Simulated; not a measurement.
# Cl4Nb2S4, PBE: a self-consistent calculation at fixed positions

Program: an electronic-structure code (development build), plane waves with its own PAW datasets. The cell matches entry 1522781 of the Crystallography Open Database, at 1.040 times its volume per atom.

## Input

Lengths are in Å, energies in eV and positions fractional. Keys for the starting density, mixing and convergence are left out.

```yaml
crystal:
  lattice:
    - [6.360276, 0.0, 0.0]
    - [3.180138, -5.618176, 0.0]
    - [2.43662, 0.0, -6.327795]
  atoms:
    - { symbol: Cl, position: [0.4291, 0.5846, 0.2347] }
    - { symbol: Cl, position: [0.9863, 0.5846, 0.7653] }
    - { symbol: Cl, position: [0.5709, 0.4154, 0.7653] }
    - { symbol: Cl, position: [0.0137, 0.4154, 0.2347] }
    - { symbol: Nb, position: [0.1295, 0.741, 0.0] }
    - { symbol: Nb, position: [0.8705, 0.259, 0.0] }
    - { symbol: S, position: [0.8532, 0.0, 0.3242] }
    - { symbol: S, position: [0.1468, 0.0, 0.6758] }
    - { symbol: S, position: [0.6559, 0.0, 0.1477] }
    - { symbol: S, position: [0.3441, 0.0, 0.8523] }
kpoints:
  mp_grid: { grid: [4, 3, 3], shift: [0.5, 0.5, 0.5] }
magnetization:
  spin_polarized: false
scf:
  occupations: { method: fermi_dirac }
  lower_state_search: "off"
hamiltonian:
  pseudopotentials: { kind: paw }
  xc: pbe
basis:
  ecutwfc: 420
```

## Result

- Free energy: -17041.0722 eV per cell, -1704.1072 eV per atom (its zero depends on the PAW datasets)
- Energy extrapolated to zero smearing: -17041.0719 eV per cell
- Valence electrons: 78
- k-points at the start of the run: 18
- Spin: not polarised

Electrons near each atom are the smooth valence density's integral over a sphere (radii in Å: Cl 1.28, Nb 1.40, S 1.32). The spheres may overlap, only waves up to 11 Å⁻¹ are summed, and the values aren't ionic charges.

| Atom | Electrons |
|---|---|
| Cl 1 | 6.21 |
| Cl 2 | 6.21 |
| Cl 3 | 6.21 |
| Cl 4 | 6.21 |
| Nb 5 | 11.30 |
| Nb 6 | 11.30 |
| S 7 | 5.50 |
| S 8 | 5.50 |
| S 9 | 5.50 |
| S 10 | 5.50 |

Long-wave Fourier components of the smooth valence density, as its integral over the cell times exp(-iG·r), in electrons:

| h k l | d, Å | Re | Im |
|---|---|---|---|
| 0 0 1 | 6.328 | 25.5 | 0.00 |
| 0 1 0 | 5.618 | -2.34 | 0.00 |
| 1 0 0 | 5.248 | 15.4 | 0.00 |
| 1 1 0 | 5.248 | 15.4 | 0.00 |
| 1 0 1 | 4.871 | 14.7 | 0.00 |
| 1 1 1 | 4.871 | 14.7 | 0.00 |
| 0 1 1 | 4.201 | -1.22 | 0.00 |
| 0 1 -1 | 4.201 | -1.22 | 0.00 |
| 1 0 -1 | 3.526 | 2.59 | 0.00 |
| 1 1 -1 | 3.526 | 2.59 | 0.00 |
| 1 0 2 | 3.196 | 8.35 | 0.00 |
| 1 1 2 | 3.196 | 8.35 | 0.00 |
| 1 2 0 | 3.167 | -12.1 | 0.00 |
| 1 -1 0 | 3.167 | -12.1 | 0.00 |

This state isn't known to be the ground state.
